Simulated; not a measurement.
# V2As2Na2O10, a composed functional: a self-consistent calculation at fixed positions

Program: an electronic-structure code (development build), plane waves with its own PAW datasets. The cell is a known structure type with other elements put in, at an estimated volume. It was generated, and needn't be a real material.

## Input

Lengths are in Å, energies in eV and positions fractional. Keys for the starting density, mixing and convergence are left out.

```yaml
crystal:
  lattice:
    - [6.558247, 0.0, 0.0]
    - [0.0, 8.501434, 0.0]
    - [-3.050223, 0.0, 6.471206]
  atoms:
    - { symbol: V, position: [0.7464, 0.2617, 0.0285] }
    - { symbol: V, position: [0.2536, 0.7617, 0.9715] }
    - { symbol: As, position: [0.2495, 0.4344, 0.2487] }
    - { symbol: As, position: [0.7505, 0.9344, 0.7513] }
    - { symbol: Na, position: [0.2473, 0.4129, 0.7167] }
    - { symbol: Na, position: [0.7527, 0.9129, 0.2833] }
    - { symbol: O, position: [0.7486, 0.1793, 0.7472] }
    - { symbol: O, position: [0.2514, 0.6793, 0.2528] }
    - { symbol: O, position: [0.8479, 0.0392, 0.1301] }
    - { symbol: O, position: [0.1521, 0.5392, 0.8699] }
    - { symbol: O, position: [0.0612, 0.3282, 0.0919] }
    - { symbol: O, position: [0.9388, 0.8282, 0.9081] }
    - { symbol: O, position: [0.6439, 0.463, 0.8664] }
    - { symbol: O, position: [0.3561, 0.963, 0.1336] }
    - { symbol: O, position: [0.4282, 0.1793, 0.8994] }
    - { symbol: O, position: [0.5718, 0.6793, 0.1006] }
kpoints:
  mp_grid: { grid: [3, 2, 3], shift: [0.5, 0.5, 0.0] }
magnetization:
  spin_polarized: false
scf:
  occupations: { method: fermi_dirac }
  lower_state_search: "off"
hamiltonian:
  pseudopotentials: { kind: paw }
  xc: { exchange: r2scan, correlation: pbe }
basis:
  ecutwfc: 500
```

## Result

- Free energy: -24205.3687 eV per cell, -1512.8355 eV per atom (its zero depends on the PAW datasets)
- Energy extrapolated to zero smearing: -24205.2015 eV per cell
- Valence electrons: 134
- k-points at the start of the run: 5
- Spin: not polarised

Electrons near each atom are the smooth valence density's integral over a sphere (radii in Å: V 1.40, As 1.40, Na 1.40, O 0.95). The spheres may overlap, only waves up to 11 Å⁻¹ are summed, and the values aren't ionic charges.

| Atom | Electrons |
|---|---|
| V 1 | 12.18 |
| V 2 | 12.18 |
| As 3 | 14.89 |
| As 4 | 14.89 |
| Na 5 | 8.76 |
| Na 6 | 8.76 |
| O 7 | 5.46 |
| O 8 | 5.46 |
| O 9 | 5.55 |
| O 10 | 5.55 |
| O 11 | 5.92 |
| O 12 | 5.92 |
| O 13 | 5.40 |
| O 14 | 5.40 |
| O 15 | 5.40 |
| O 16 | 5.40 |

Long-wave Fourier components of the smooth valence density, as its integral over the cell times exp(-iG·r), in electrons:

| h k l | d, Å | Re | Im |
|---|---|---|---|
| 0 0 1 | 6.471 | 53.6 | 0.00 |
| 1 0 0 | 5.932 | -0.78 | 0.00 |
| 1 0 -1 | 5.766 | 17.1 | 0.00 |
| 0 1 1 | 5.149 | 5.06 | 4.28 |
| 0 1 -1 | 5.149 | -5.06 | -4.28 |
| 1 1 0 | 4.865 | 8.79 | 39.0 |
| 1 -1 0 | 4.865 | -8.79 | 39.0 |
| 1 1 -1 | 4.772 | 30.1 | -3.88 |
| 1 -1 -1 | 4.772 | -30.1 | -3.88 |
| 0 2 0 | 4.251 | 3.17 | 24.8 |
| 1 0 1 | 3.663 | -14.0 | 0.00 |
| 0 2 1 | 3.553 | -16.3 | 0.55 |
| 0 2 -1 | 3.553 | -16.3 | 0.55 |
| 1 0 -2 | 3.546 | -1.44 | 0.00 |

This state isn't known to be the ground state.
